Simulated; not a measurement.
# H8Cl2N4Zn, PBE: a self-consistent calculation at fixed positions

Program: an electronic-structure code (development build), plane waves with its own PAW datasets. The cell is strained, with displaced atoms. It was generated, and needn't be a real material.

## Input

Lengths are in Å, energies in eV and positions fractional. Keys for the starting density, mixing and convergence are left out.

```yaml
crystal:
  lattice:
    - [4.496509, 3.917553, 0.022857]
    - [4.460848, -3.877074, 0.00276]
    - [1.090426, -0.005118, -3.967541]
  atoms:
    - { symbol: H, position: [0.33009, 0.000278, 0.470431] }
    - { symbol: H, position: [0.000601, 0.680331, 0.540913] }
    - { symbol: H, position: [0.677859, 0.012778, 0.52663] }
    - { symbol: H, position: [0.992152, 0.319763, 0.470115] }
    - { symbol: Cl, position: [0.289423, 0.294438, 0.003462] }
    - { symbol: Cl, position: [0.709128, 0.719982, 0.986405] }
    - { symbol: "N", position: [0.24814, 0.853378, 0.612183] }
    - { symbol: "N", position: [0.146283, 0.763597, 0.373171] }
    - { symbol: "N", position: [0.757272, 0.142266, 0.382956] }
    - { symbol: "N", position: [0.849989, 0.245944, 0.617294] }
    - { symbol: H, position: [0.388312, 0.732626, 0.681898] }
    - { symbol: H, position: [0.269704, 0.61906, 0.325358] }
    - { symbol: H, position: [0.61848, 0.269127, 0.339255] }
    - { symbol: H, position: [0.732186, 0.387207, 0.676677] }
    - { symbol: Zn, position: [0.996981, 0.997327, 0.000721] }
kpoints:
  mp_grid: { grid: [3, 3, 5], shift: [0.0, 0.5, 0.5] }
magnetization:
  spin_polarized: false
scf:
  occupations: { method: fermi_dirac }
  lower_state_search: "off"
hamiltonian:
  pseudopotentials: { kind: paw }
  xc: pbe
basis:
  ecutwfc: 420
```

## Result

- Free energy: -7145.7662 eV per cell, -476.3844 eV per atom (its zero depends on the PAW datasets)
- Energy extrapolated to zero smearing: -7145.7662 eV per cell
- Valence electrons: 54
- k-points at the start of the run: 23
- Spin: not polarised

Electrons near each atom are the smooth valence density's integral over a sphere (radii in Å: H 0.66, Cl 1.28, N 1.02, Zn 1.40). The spheres may overlap, only waves up to 11 Å⁻¹ are summed, and the values aren't ionic charges.

| Atom | Electrons |
|---|---|
| H 1 | 0.88 |
| H 2 | 0.82 |
| H 3 | 1.04 |
| H 4 | 0.94 |
| Cl 5 | 6.22 |
| Cl 6 | 6.23 |
| N 7 | 5.39 |
| N 8 | 5.35 |
| N 9 | 5.48 |
| N 10 | 5.44 |
| H 11 | 0.88 |
| H 12 | 0.87 |
| H 13 | 0.90 |
| H 14 | 0.90 |
| Zn 15 | 11.39 |

Long-wave Fourier components of the smooth valence density, as its integral over the cell times exp(-iG·r), in electrons:

| h k l | d, Å | Re | Im |
|---|---|---|---|
| 1 0 0 | 5.818 | 12.8 | 0.32 |
| 0 1 0 | 5.760 | 13.5 | 0.30 |
| 1 1 0 | 4.322 | 15.2 | 0.55 |
| 0 0 1 | 3.971 | 3.74 | 0.09 |
| 1 -1 0 | 3.897 | 3.90 | 0.41 |
| 0 1 1 | 3.581 | 3.40 | 0.01 |
| 1 0 1 | 3.580 | 3.24 | -0.38 |
| 1 1 1 | 3.402 | 0.05 | 0.28 |
| 1 0 -1 | 3.044 | 3.63 | 0.24 |
| 0 1 -1 | 3.026 | 2.93 | 0.71 |
| 2 0 0 | 2.909 | -6.63 | 0.54 |
| 0 2 0 | 2.880 | -6.31 | 1.08 |
| 1 -1 -1 | 2.788 | 23.1 | 0.23 |
| 1 -1 1 | 2.774 | 22.7 | 0.46 |

This state isn't known to be the ground state.
